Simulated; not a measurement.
# La2Rh4, r2SCAN with spin-orbit coupling: a self-consistent calculation at fixed positions

Program: an electronic-structure code (development build), plane waves with its own PAW datasets. The cell is a known structure type with other elements put in, then strained and with its atoms displaced. It was generated, and needn't be a real material.

## Input

Lengths are in Å, energies in eV and positions fractional. Keys for the starting density, mixing and convergence are left out.

```yaml
crystal:
  lattice:
    - [0.032615, 3.816372, 3.843828]
    - [3.8644, 0.018329, 3.858114]
    - [3.828162, 3.79442, 0.054567]
  atoms:
    - { symbol: La, position: [0.992323, 8.7e-05, 0.998109] }
    - { symbol: La, position: [0.205807, 0.234939, 0.269539] }
    - { symbol: Rh, position: [0.625899, 0.592965, 0.670717] }
    - { symbol: Rh, position: [0.138167, 0.609252, 0.661459] }
    - { symbol: Rh, position: [0.634608, 0.636774, 0.16341] }
    - { symbol: Rh, position: [0.592055, 0.161024, 0.577203] }
kpoints:
  mp_grid: { grid: [4, 4, 4], shift: [0.0, 0.0, 0.0] }
magnetization:
  noncollinear: true
  spin_orbit: true
scf:
  occupations: { method: gaussian, width: 0.0297 }
hamiltonian:
  pseudopotentials: { kind: paw_fr }
  xc: r2scan
basis:
  ecutwfc: 500
```

## Result

- Free energy: -38138.3525 eV per cell, -6356.3921 eV per atom (its zero depends on the PAW datasets)
- Energy extrapolated to zero smearing: -38138.3516 eV per cell
- Valence electrons: 90
- k-points at the start of the run: 36
- Spin: spinor wavefunctions, with every site's spin moment under 0.01 μB

Electrons near each atom are the smooth valence density's integral over a sphere (radii in Å: La 1.40, Rh 1.40). The spheres may overlap, only waves up to 11 Å⁻¹ are summed, and the values aren't ionic charges.

| Atom | Electrons |
|---|---|
| La 1 | 8.39 |
| La 2 | 8.43 |
| Rh 3 | 16.39 |
| Rh 4 | 16.47 |
| Rh 5 | 16.49 |
| Rh 6 | 16.47 |

Long-wave Fourier components of the smooth valence density, as the integral over the cell of the density times exp(-iG·r), in electrons:

| h k l | d, Å | Re | Im |
|---|---|---|---|
| 1 1 1 | 4.447 | -15.1 | -9.19 |
| 0 1 0 | 4.419 | -16.4 | 8.36 |
| 1 0 0 | 4.397 | -12.8 | 10.9 |
| 0 0 1 | 4.364 | -12.9 | 11.8 |
| 0 1 1 | 3.829 | 0.23 | -0.30 |
| 1 1 0 | 3.823 | 1.17 | -1.46 |
| 1 0 1 | 3.796 | 10.2 | 0.42 |
| 1 2 1 | 2.730 | 5.38 | -5.73 |
| 2 1 1 | 2.708 | 4.40 | 6.30 |
| 1 -1 0 | 2.697 | 7.16 | -3.45 |
| 1 1 2 | 2.695 | 6.32 | 11.1 |
| 1 0 -1 | 2.682 | 5.89 | -0.02 |
| 0 1 -1 | 2.680 | 5.99 | 11.6 |
| 2 2 1 | 2.322 | 19.5 | -9.91 |

This state isn't known to be the ground state.
